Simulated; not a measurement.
# InErAg2, a composed functional: a self-consistent calculation at fixed positions

Program: an electronic-structure code (development build), plane waves with its own PAW datasets. The cell is a known structure type with other elements put in, at an estimated volume. It was generated, and needn't be a real material.

## Input

Lengths are in Å, energies in eV and positions fractional. Keys for the starting density, mixing and convergence are left out.

```yaml
crystal:
  lattice:
    - [0.0, 3.468264, 3.468264]
    - [3.468264, 0.0, 3.468264]
    - [3.468264, 3.468264, 0.0]
  atoms:
    - { symbol: In, position: [0.0, 0.0, 0.0] }
    - { symbol: Er, position: [0.5, 0.5, 0.5] }
    - { symbol: Ag, position: [0.25, 0.25, 0.25] }
    - { symbol: Ag, position: [0.75, 0.75, 0.75] }
kpoints:
  mp_grid: { grid: [5, 5, 5], shift: [0.0, 0.0, 0.0] }
magnetization:
  spin_polarized: false
scf:
  occupations: { method: fermi_dirac }
  lower_state_search: "off"
hamiltonian:
  pseudopotentials: { kind: paw }
  xc: { exchange: { slater: 0.14, b88: 0.86 }, correlation: pbe }
basis:
  ecutwfc: 420
```

## Result

- Free energy: -32820.4563 eV per cell, -8205.1141 eV per atom (its zero depends on the PAW datasets)
- Energy extrapolated to zero smearing: -32820.1465 eV per cell
- Valence electrons: 73
- k-points at the start of the run: 10
- Spin: not polarised

Electrons near each atom are the smooth valence density's integral over a sphere (radii in Å: In 1.40, Er 1.40, Ag 1.40). The spheres may overlap, only waves up to 11 Å⁻¹ are summed, and the values aren't ionic charges.

| Atom | Electrons |
|---|---|
| In 1 | 11.48 |
| Er 2 | 20.04 |
| Ag 3 | 18.12 |
| Ag 4 | 18.12 |

Long-wave Fourier components of the smooth valence density, as its integral over the cell times exp(-iG·r), in electrons:

| h k l | d, Å | Re | Im |
|---|---|---|---|
| 0 0 1 | 4.005 | -7.63 | 0.00 |
| 0 1 0 | 4.005 | -7.63 | 0.00 |
| 1 0 0 | 4.005 | -7.63 | 0.00 |
| 1 1 1 | 4.005 | -7.63 | 0.00 |
| 0 1 1 | 3.468 | -3.43 | 0.00 |
| 1 0 1 | 3.468 | -3.43 | 0.00 |
| 1 1 0 | 3.468 | -3.43 | 0.00 |
| 0 1 -1 | 2.452 | 39.8 | 0.00 |
| 1 0 -1 | 2.452 | 39.8 | 0.00 |
| 1 1 2 | 2.452 | 39.8 | 0.00 |
| 1 2 1 | 2.452 | 39.8 | 0.00 |
| 1 -1 0 | 2.452 | 39.8 | 0.00 |
| 2 1 1 | 2.452 | 39.8 | 0.00 |
| 0 1 2 | 2.091 | -5.79 | 0.00 |

This state isn't known to be the ground state.
